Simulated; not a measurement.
# Re8Sc4, a composed functional: a self-consistent calculation at fixed positions

Program: an electronic-structure code (development build), plane waves with its own PAW datasets. The cell is strained, with displaced atoms. It was generated, and needn't be a real material.

## Input

Lengths are in Å, energies in eV and positions fractional. Keys for the starting density, mixing and convergence are left out.

```yaml
crystal:
  lattice:
    - [5.440007, 0.041703, 0.024225]
    - [-2.683888, 4.652776, -0.13633]
    - [0.039488, -0.233804, 8.582981]
  atoms:
    - { symbol: Re, position: [0.989525, 0.000453, 0.997532] }
    - { symbol: Re, position: [0.983596, 0.005758, 0.497659] }
    - { symbol: Sc, position: [0.333221, 0.668911, 0.071273] }
    - { symbol: Sc, position: [0.656295, 0.335044, 0.567806] }
    - { symbol: Sc, position: [0.332077, 0.664994, 0.440643] }
    - { symbol: Sc, position: [0.672115, 0.33066, 0.937751] }
    - { symbol: Re, position: [0.837786, 0.676562, 0.255608] }
    - { symbol: Re, position: [0.166505, 0.824525, 0.750313] }
    - { symbol: Re, position: [0.342452, 0.177351, 0.25573] }
    - { symbol: Re, position: [0.165576, 0.325927, 0.756143] }
    - { symbol: Re, position: [0.812979, 0.153749, 0.251899] }
    - { symbol: Re, position: [0.660528, 0.82883, 0.746758] }
kpoints:
  mp_grid: { grid: [4, 4, 2], shift: [0.0, 0.5, 0.5] }
magnetization:
  spin_polarized: false
scf:
  occupations: { method: fermi_dirac }
  lower_state_search: "off"
hamiltonian:
  pseudopotentials: { kind: paw }
  xc: { exchange: { pbe: 0.57, b88: 0.43 }, correlation: lda }
basis:
  ecutwfc: 420
```

## Result

- Free energy: -96415.9537 eV per cell, -8034.6628 eV per atom (its zero depends on the PAW datasets)
- Energy extrapolated to zero smearing: -96415.8025 eV per cell
- Valence electrons: 164
- k-points at the start of the run: 16
- Spin: not polarised

Electrons near each atom are the smooth valence density's integral over a sphere (radii in Å: Re 1.40, Sc 1.40). The spheres may overlap, only waves up to 11 Å⁻¹ are summed, and the values aren't ionic charges.

| Atom | Electrons |
|---|---|
| Re 1 | 13.79 |
| Re 2 | 13.86 |
| Sc 3 | 9.54 |
| Sc 4 | 9.56 |
| Sc 5 | 9.56 |
| Sc 6 | 9.54 |
| Re 7 | 13.81 |
| Re 8 | 13.75 |
| Re 9 | 13.74 |
| Re 10 | 13.81 |
| Re 11 | 13.83 |
| Re 12 | 13.79 |

Long-wave Fourier components of the smooth valence density, as its integral over the cell times exp(-iG·r), in electrons:

| h k l | d, Å | Re | Im |
|---|---|---|---|
| 0 0 1 | 8.573 | -1.04 | -0.01 |
| 1 0 0 | 4.732 | 15.6 | 2.44 |
| 0 1 0 | 4.668 | 18.1 | 0.22 |
| 1 -1 0 | 4.668 | 17.4 | 2.41 |
| 0 0 2 | 4.287 | -21.9 | 1.73 |
| 0 1 -1 | 4.196 | 7.61 | 0.66 |
| 1 0 -1 | 4.177 | -7.80 | -1.53 |
| 1 -1 1 | 4.162 | -8.90 | -0.03 |
| 1 0 1 | 4.110 | 9.68 | 0.75 |
| 1 -1 -1 | 4.040 | 6.72 | 0.09 |
| 0 1 1 | 4.010 | -7.25 | -1.39 |
| 0 1 -2 | 3.246 | -2.05 | -1.68 |
| 1 -1 2 | 3.214 | 0.53 | 2.93 |
| 1 0 -2 | 3.207 | 0.99 | -1.18 |

This state isn't known to be the ground state.
